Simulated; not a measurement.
# Eu2As2Mn2Cl2, a composed functional: a self-consistent calculation at fixed positions

Program: an electronic-structure code (development build), plane waves with its own PAW datasets. The cell is a known structure type with other elements put in, at an estimated volume. It was generated, and needn't be a real material.

## Input

Lengths are in Å, energies in eV and positions fractional. Keys for the starting density, mixing and convergence are left out.

```yaml
crystal:
  lattice:
    - [4.34612, 0.0, 0.0]
    - [0.0, 4.34612, 0.0]
    - [0.0, 0.0, 9.577055]
  atoms:
    - { symbol: Eu, position: [0.5, 0.0, 0.34531] }
    - { symbol: Eu, position: [0.0, 0.5, 0.65469] }
    - { symbol: As, position: [0.0, 0.5, 0.1684] }
    - { symbol: As, position: [0.5, 0.0, 0.8316] }
    - { symbol: Mn, position: [0.0, 0.0, 0.0] }
    - { symbol: Mn, position: [0.5, 0.5, 0.0] }
    - { symbol: Cl, position: [0.5, 0.5, 0.5] }
    - { symbol: Cl, position: [0.0, 0.0, 0.5] }
kpoints:
  mp_grid: { grid: [4, 4, 2], shift: [0.5, 0.5, 0.5] }
magnetization:
  spin_polarized: false
scf:
  occupations: { method: fermi_dirac }
  lower_state_search: "off"
hamiltonian:
  pseudopotentials: { kind: paw }
  xc:
    exchange: { pbe: { weight: 1.0, kappa: 1.283, mu: 0.118 } }
    correlation: pbesol
basis:
  ecutwfc: 420
```

## Result

- Free energy: -36791.4756 eV per cell, -4598.9345 eV per atom (its zero depends on the PAW datasets)
- Energy extrapolated to zero smearing: -36790.4799 eV per cell
- Valence electrons: 108
- k-points at the start of the run: 3
- Spin: not polarised

Electrons near each atom are the smooth valence density's integral over a sphere (radii in Å: Eu 1.40, As 1.40, Mn 1.40, Cl 1.28). The spheres may overlap, only waves up to 11 Å⁻¹ are summed, and the values aren't ionic charges.

| Atom | Electrons |
|---|---|
| Eu 1 | 14.85 |
| Eu 2 | 14.85 |
| As 3 | 13.93 |
| As 4 | 13.93 |
| Mn 5 | 14.05 |
| Mn 6 | 14.05 |
| Cl 7 | 6.43 |
| Cl 8 | 6.43 |

Long-wave Fourier components of the smooth valence density, as its integral over the cell times exp(-iG·r), in electrons:

| h k l | d, Å | Re | Im |
|---|---|---|---|
| 0 0 1 | 9.577 | 12.1 | 0.00 |
| 0 0 2 | 4.788 | 13.6 | 0.00 |
| 0 1 1 | 3.958 | 0.00 | 0.90 |
| 0 1 -1 | 3.958 | 0.00 | -0.90 |
| 1 0 1 | 3.958 | 0.00 | -0.90 |
| 1 0 -1 | 3.958 | 0.00 | 0.90 |
| 0 1 2 | 3.218 | 0.00 | 37.0 |
| 0 1 -2 | 3.218 | 0.00 | -37.0 |
| 1 0 2 | 3.218 | 0.00 | -37.0 |
| 1 0 -2 | 3.218 | 0.00 | 37.0 |
| 0 0 3 | 3.192 | 12.8 | 0.00 |
| 1 1 0 | 3.073 | -11.9 | 0.00 |
| 1 -1 0 | 3.073 | -11.9 | 0.00 |
| 1 1 1 | 2.926 | 14.6 | 0.00 |

This state isn't known to be the ground state.
